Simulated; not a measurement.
# Fe4C4O12, PBE +U: a self-consistent calculation at fixed positions

Program: an electronic-structure code (development build), plane waves with its own PAW datasets. The cell matches entry 2104746 of the Crystallography Open Database, at 1.046 times its volume per atom.

## Input

Lengths are in Å, energies in eV and positions fractional. Keys for the starting density, mixing and convergence are left out.

```yaml
crystal:
  lattice:
    - [2.37877058, -1.37338473, 10.41074153]
    - [-2.37877058, 1.37338473, 5.20537076]
    - [2.37877058, 4.1201542, 0.0]
  atoms:
    - { symbol: Fe, position: [0.0, 0.0, 0.0], spin: 4.0 }
    - { symbol: Fe, position: [0.5, 0.0, 0.5], spin: 4.0 }
    - { symbol: Fe, position: [0.0, 0.5, 0.5], spin: -4.0 }
    - { symbol: Fe, position: [0.5, 0.5, 0.0], spin: -4.0 }
    - { symbol: C, position: [0.25, 0.25, 0.0] }
    - { symbol: C, position: [0.75, 0.25, 0.5] }
    - { symbol: C, position: [0.25, 0.75, 0.5] }
    - { symbol: C, position: [0.75, 0.75, 0.0] }
    - { symbol: O, position: [0.387135, 0.97573, 0.137135] }
    - { symbol: O, position: [0.887135, 0.97573, 0.637135] }
    - { symbol: O, position: [0.112865, 0.52427, 0.137135] }
    - { symbol: O, position: [0.612865, 0.52427, 0.637135] }
    - { symbol: O, position: [0.25, 0.25, 0.72573] }
    - { symbol: O, position: [0.75, 0.25, 0.22573] }
    - { symbol: O, position: [0.112865, 0.02427, 0.362865] }
    - { symbol: O, position: [0.612865, 0.02427, 0.862865] }
    - { symbol: O, position: [0.387135, 0.47573, 0.362865] }
    - { symbol: O, position: [0.887135, 0.47573, 0.862865] }
    - { symbol: O, position: [0.25, 0.75, 0.77427] }
    - { symbol: O, position: [0.75, 0.75, 0.27427] }
kpoints:
  mp_grid: { grid: [3, 5, 4], shift: [0.5, 0.5, 0.0] }
magnetization:
  spin_polarized: true
scf:
  occupations: { method: gaussian, width: 0.0243 }
hamiltonian:
  pseudopotentials: { kind: paw }
  xc: pbe
  hubbard:
    projectors: all-electron-ortho-atomic
    sites: [{ species: Fe, l: d, u_eff: 3.48 }]
basis:
  ecutwfc: 420
```

## Result

- Free energy: -25726.5407 eV per cell, -1286.3270 eV per atom (its zero depends on the PAW datasets)
- Energy extrapolated to zero smearing: -25726.5407 eV per cell
- Valence electrons: 152
- k-points at the start of the run: 31
- Spin: collinear
- Total spin moment of the cell: about 0.0 μB

Electrons near each atom are the smooth valence density's integral over a sphere (radii in Å: Fe 1.40, C 1.06, O 0.95). The spheres may overlap, only waves up to 11 Å⁻¹ are summed, and the values aren't ionic charges. The spin moments are the program's own, from other spheres that don't overlap.

| Atom | Electrons | Spin moment, μB |
|---|---|---|
| Fe 1 | 15.13 | 3.49 |
| Fe 2 | 15.13 | 3.49 |
| Fe 3 | 15.13 | -3.49 |
| Fe 4 | 15.13 | -3.49 |
| C 5 | 5.74 | 0.00 |
| C 6 | 5.74 | 0.00 |
| C 7 | 5.74 | 0.00 |
| C 8 | 5.74 | 0.00 |
| O 9 | 5.94 | 0.00 |
| O 10 | 5.94 | 0.00 |
| O 11 | 5.94 | 0.00 |
| O 12 | 5.94 | 0.00 |
| O 13 | 5.95 | 0.00 |
| O 14 | 5.95 | 0.00 |
| O 15 | 5.94 | 0.00 |
| O 16 | 5.94 | 0.00 |
| O 17 | 5.94 | 0.00 |
| O 18 | 5.94 | 0.00 |
| O 19 | 5.95 | 0.00 |
| O 20 | 5.95 | 0.00 |

Long-wave Fourier components of the smooth valence density, as its integral over the cell times exp(-iG·r), in electrons:

| h k l | d, Å | Re | Im |
|---|---|---|---|
| 1 0 -1 | 3.984 | -0.06 | 0.00 |
| 1 0 1 | 3.984 | 0.06 | 0.00 |
| 1 1 1 | 3.644 | 26.0 | 0.00 |
| 2 0 0 | 3.644 | 26.3 | 0.00 |
| 1 1 -1 | 3.644 | 26.0 | 0.00 |
| 3 1 -1 | 2.834 | 63.3 | 0.00 |
| 3 1 1 | 2.834 | 63.3 | 0.00 |
| 2 2 0 | 2.834 | 62.8 | 0.00 |
| 4 2 0 | 2.603 | -13.4 | 0.00 |
| 3 2 1 | 2.489 | 0.09 | 0.00 |
| 3 2 -1 | 2.489 | -0.09 | 0.00 |
| 0 0 2 | 2.379 | 25.8 | 0.00 |
| 1 -1 -1 | 2.379 | 26.1 | 0.00 |
| 1 -1 1 | 2.379 | 26.1 | 0.00 |

This state isn't known to be the ground state.
